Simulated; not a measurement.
# Cs3Se2C8H, a composed functional: a self-consistent calculation at fixed positions

Program: an electronic-structure code (development build), plane waves with its own PAW datasets. The cell is a known structure type with other elements put in, then strained and with its atoms displaced. It was generated, and needn't be a real material.

## Input

Lengths are in Å, energies in eV and positions fractional. Keys for the starting density, mixing and convergence are left out.

```yaml
crystal:
  lattice:
    - [5.461367, 3.155499, 0.001136]
    - [5.427677, -3.098038, -0.006681]
    - [3.22386, 0.007436, -7.696287]
  atoms:
    - { symbol: Cs, position: [0.020952, 0.992221, 0.993703] }
    - { symbol: Cs, position: [0.179398, 0.193345, 0.40086] }
    - { symbol: Cs, position: [0.829091, 0.7937, 0.601484] }
    - { symbol: Se, position: [0.444254, 0.421246, 0.766706] }
    - { symbol: Se, position: [0.570761, 0.591741, 0.20911] }
    - { symbol: C, position: [0.68815, 0.272772, 0.317091] }
    - { symbol: C, position: [0.747326, 0.293397, 0.687276] }
    - { symbol: C, position: [0.282731, 0.744302, 0.689193] }
    - { symbol: C, position: [0.277954, 0.675775, 0.316674] }
    - { symbol: C, position: [0.417412, 0.375429, 0.981973] }
    - { symbol: C, position: [0.614466, 0.603246, 0.029164] }
    - { symbol: C, position: [0.275962, 0.269902, 0.743942] }
    - { symbol: C, position: [0.705286, 0.707352, 0.268249] }
    - { symbol: H, position: [0.529241, 0.482916, 0.009843] }
kpoints:
  mp_grid: { grid: [4, 4, 3], shift: [0.5, 0.0, 0.0] }
magnetization:
  spin_polarized: false
scf:
  occupations: { method: fermi_dirac }
  lower_state_search: "off"
hamiltonian:
  pseudopotentials: { kind: paw }
  xc:
    exchange: { pbe: { weight: 1.0, kappa: 1.094, mu: 0.2653 } }
    correlation: lda
basis:
  ecutwfc: 420
```

## Result

- Free energy: -30469.8633 eV per cell, -2176.4188 eV per atom (its zero depends on the PAW datasets)
- Energy extrapolated to zero smearing: -30469.7033 eV per cell
- Valence electrons: 92
- k-points at the start of the run: 24
- Spin: not polarised

Electrons near each atom are the smooth valence density's integral over a sphere (radii in Å: Cs 1.40, Se 1.40, C 1.06, H 0.66). The spheres may overlap, only waves up to 11 Å⁻¹ are summed, and the values aren't ionic charges.

| Atom | Electrons |
|---|---|
| Cs 1 | 6.77 |
| Cs 2 | 6.77 |
| Cs 3 | 6.77 |
| Se 4 | 17.17 |
| Se 5 | 18.23 |
| C 6 | 3.60 |
| C 7 | 3.86 |
| C 8 | 3.67 |
| C 9 | 3.83 |
| C 10 | 3.90 |
| C 11 | 4.96 |
| C 12 | 3.51 |
| C 13 | 3.87 |
| H 14 | 0.88 |

Long-wave Fourier components of the smooth valence density, as its integral over the cell times exp(-iG·r), in electrons:

| h k l | d, Å | Re | Im |
|---|---|---|---|
| 0 0 1 | 7.695 | 2.54 | 0.61 |
| 1 0 0 | 5.334 | -24.0 | 0.83 |
| 0 1 0 | 5.282 | -23.9 | 0.78 |
| 1 1 1 | 5.232 | -13.7 | -0.41 |
| 1 1 0 | 5.021 | 22.7 | -2.63 |
| 1 0 1 | 4.872 | 2.92 | 2.07 |
| 0 1 1 | 4.845 | 7.87 | 1.61 |
| 1 0 -1 | 4.018 | -18.0 | -0.14 |
| 0 1 -1 | 3.989 | -18.8 | 0.12 |
| 1 1 2 | 3.858 | -15.8 | -1.29 |
| 0 0 2 | 3.847 | -22.8 | -2.93 |
| 1 1 -1 | 3.613 | 31.7 | -3.86 |
| 1 0 2 | 3.473 | 32.6 | 2.14 |
| 0 1 2 | 3.468 | 32.7 | 2.71 |

This state isn't known to be the ground state.
